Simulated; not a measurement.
# Rb2Ru2Lu2S6, r2SCAN: a self-consistent calculation at fixed positions

Program: an electronic-structure code (development build), plane waves with its own PAW datasets. The cell is a known structure type with other elements put in, at an estimated volume. It was generated, and needn't be a real material.

## Input

Lengths are in Å, energies in eV and positions fractional. Keys for the starting density, mixing and convergence are left out.

```yaml
crystal:
  lattice:
    - [4.008763, 0.0, 0.0]
    - [2.004382, -7.270582, 0.0]
    - [0.0, 0.0, -10.343401]
  atoms:
    - { symbol: Rb, position: [0.7418, 0.5164, 0.75] }
    - { symbol: Rb, position: [0.2582, 0.4836, 0.25] }
    - { symbol: Ru, position: [0.46517, 0.06966, 0.75] }
    - { symbol: Ru, position: [0.53483, 0.93034, 0.25] }
    - { symbol: Lu, position: [0.0, 0.0, 0.0] }
    - { symbol: Lu, position: [0.0, 0.0, 0.5] }
    - { symbol: S, position: [0.05873, 0.88254, 0.75] }
    - { symbol: S, position: [0.94127, 0.11746, 0.25] }
    - { symbol: S, position: [0.37895, 0.2421, 0.94161] }
    - { symbol: S, position: [0.62105, 0.7579, 0.44161] }
    - { symbol: S, position: [0.62105, 0.7579, 0.05839] }
    - { symbol: S, position: [0.37895, 0.2421, 0.55839] }
kpoints:
  mp_grid: { grid: [5, 3, 2], shift: [0.0, 0.0, 0.5] }
magnetization:
  spin_polarized: false
scf:
  occupations: { method: fermi_dirac, width: 0.033 }
  lower_state_search: "off"
hamiltonian:
  pseudopotentials: { kind: paw }
  xc: r2scan
basis:
  ecutwfc: 500
```

## Result

- Free energy: -53275.3028 eV per cell, -4439.6086 eV per atom (its zero depends on the PAW datasets)
- Energy extrapolated to zero smearing: -53275.2870 eV per cell
- Valence electrons: 136
- k-points at the start of the run: 8
- Spin: not polarised

Electrons near each atom are the smooth valence density's integral over a sphere (radii in Å: Rb 1.40, Ru 1.40, Lu 1.40, S 1.32). The spheres may overlap, only waves up to 11 Å⁻¹ are summed, and the values aren't ionic charges.

| Atom | Electrons |
|---|---|
| Rb 1 | 7.47 |
| Rb 2 | 7.47 |
| Ru 3 | 15.16 |
| Ru 4 | 15.16 |
| Lu 5 | 22.84 |
| Lu 6 | 22.84 |
| S 7 | 5.45 |
| S 8 | 5.45 |
| S 9 | 5.41 |
| S 10 | 5.41 |
| S 11 | 5.41 |
| S 12 | 5.41 |

Long-wave Fourier components of the smooth valence density, as its integral over the cell times exp(-iG·r), in electrons:

| h k l | d, Å | Re | Im |
|---|---|---|---|
| 0 1 0 | 7.271 | 65.9 | 0.00 |
| 0 1 1 | 5.948 | 10.8 | 0.00 |
| 0 1 -1 | 5.948 | -10.8 | 0.00 |
| 0 0 2 | 5.172 | 7.79 | 0.00 |
| 0 1 2 | 4.214 | 24.3 | 0.00 |
| 0 1 -2 | 4.214 | 24.3 | 0.00 |
| 1 0 0 | 3.865 | 11.6 | 0.00 |
| 1 1 0 | 3.865 | 11.6 | 0.00 |
| 0 2 0 | 3.635 | 48.9 | 0.00 |
| 1 0 1 | 3.620 | 0.49 | 0.00 |
| 1 0 -1 | 3.620 | -0.49 | 0.00 |
| 1 1 1 | 3.620 | -0.49 | 0.00 |
| 1 1 -1 | 3.620 | 0.49 | 0.00 |
| 0 2 1 | 3.430 | 12.4 | 0.00 |

This state isn't known to be the ground state.
